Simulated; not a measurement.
# Mn2Zn4Fe2, PBE: a self-consistent calculation at fixed positions

Program: an electronic-structure code (development build), plane waves with its own PAW datasets. The cell is disordered. It was generated, and needn't be a real material.

## Input

Lengths are in Å, energies in eV and positions fractional. Keys for the starting density, mixing and convergence are left out.

```yaml
crystal:
  lattice:
    - [5.030913, 0.43785, 0.334162]
    - [-1.041064, 4.804821, 0.563917]
    - [-0.64212, 0.01581, 3.706224]
  atoms:
    - { symbol: Mn, position: [0.982575, 0.694772, 0.123386] }
    - { symbol: Mn, position: [0.043657, 0.182038, 0.989479] }
    - { symbol: Zn, position: [0.422072, 0.419525, 0.253402] }
    - { symbol: Zn, position: [0.813209, 0.265423, 0.4324] }
    - { symbol: Zn, position: [0.237222, 0.039146, 0.545452] }
    - { symbol: Zn, position: [0.645126, 0.500172, 0.772688] }
    - { symbol: Fe, position: [0.625882, 0.941794, 0.852018] }
    - { symbol: Fe, position: [0.222438, 0.584802, 0.673283] }
kpoints:
  mp_grid: { grid: [4, 4, 5], shift: [0.5, 0.5, 0.5] }
magnetization:
  spin_polarized: false
scf:
  occupations: { method: fermi_dirac }
  lower_state_search: "off"
hamiltonian:
  pseudopotentials: { kind: paw }
  xc: pbe
basis:
  ecutwfc: 420
```

## Result

- Free energy: -30026.1764 eV per cell, -3753.2720 eV per atom (its zero depends on the PAW datasets)
- Energy extrapolated to zero smearing: -30025.9841 eV per cell
- Valence electrons: 110
- k-points at the start of the run: 40
- Spin: not polarised

Electrons near each atom are the smooth valence density's integral over a sphere (radii in Å: Mn 1.40, Zn 1.40, Fe 1.40). The spheres may overlap, only waves up to 11 Å⁻¹ are summed, and the values aren't ionic charges.

| Atom | Electrons |
|---|---|
| Mn 1 | 15.04 |
| Mn 2 | 15.41 |
| Zn 3 | 12.41 |
| Zn 4 | 12.45 |
| Zn 5 | 12.26 |
| Zn 6 | 12.51 |
| Fe 7 | 16.04 |
| Fe 8 | 16.54 |

Long-wave Fourier components of the smooth valence density, as its integral over the cell times exp(-iG·r), in electrons:

| h k l | d, Å | Re | Im |
|---|---|---|---|
| 1 0 0 | 5.006 | 7.35 | -3.40 |
| 0 1 0 | 4.865 | -8.30 | -5.25 |
| 0 0 1 | 3.703 | 5.32 | 12.8 |
| 1 -1 0 | 3.685 | 0.58 | 5.34 |
| 1 1 0 | 3.321 | 6.72 | 2.73 |
| 0 1 1 | 3.171 | -3.43 | 11.5 |
| 1 0 -1 | 3.111 | 8.30 | 20.7 |
| 1 -1 -1 | 2.871 | 24.4 | 14.4 |
| 1 0 1 | 2.859 | 6.78 | 0.00 |
| 0 1 -1 | 2.764 | 12.0 | 2.64 |
| 1 1 1 | 2.521 | -5.70 | 0.39 |
| 2 0 0 | 2.503 | -3.34 | -13.3 |
| 0 2 0 | 2.432 | 10.0 | -10.3 |
| 1 1 -1 | 2.427 | -19.8 | 8.05 |

This state isn't known to be the ground state.
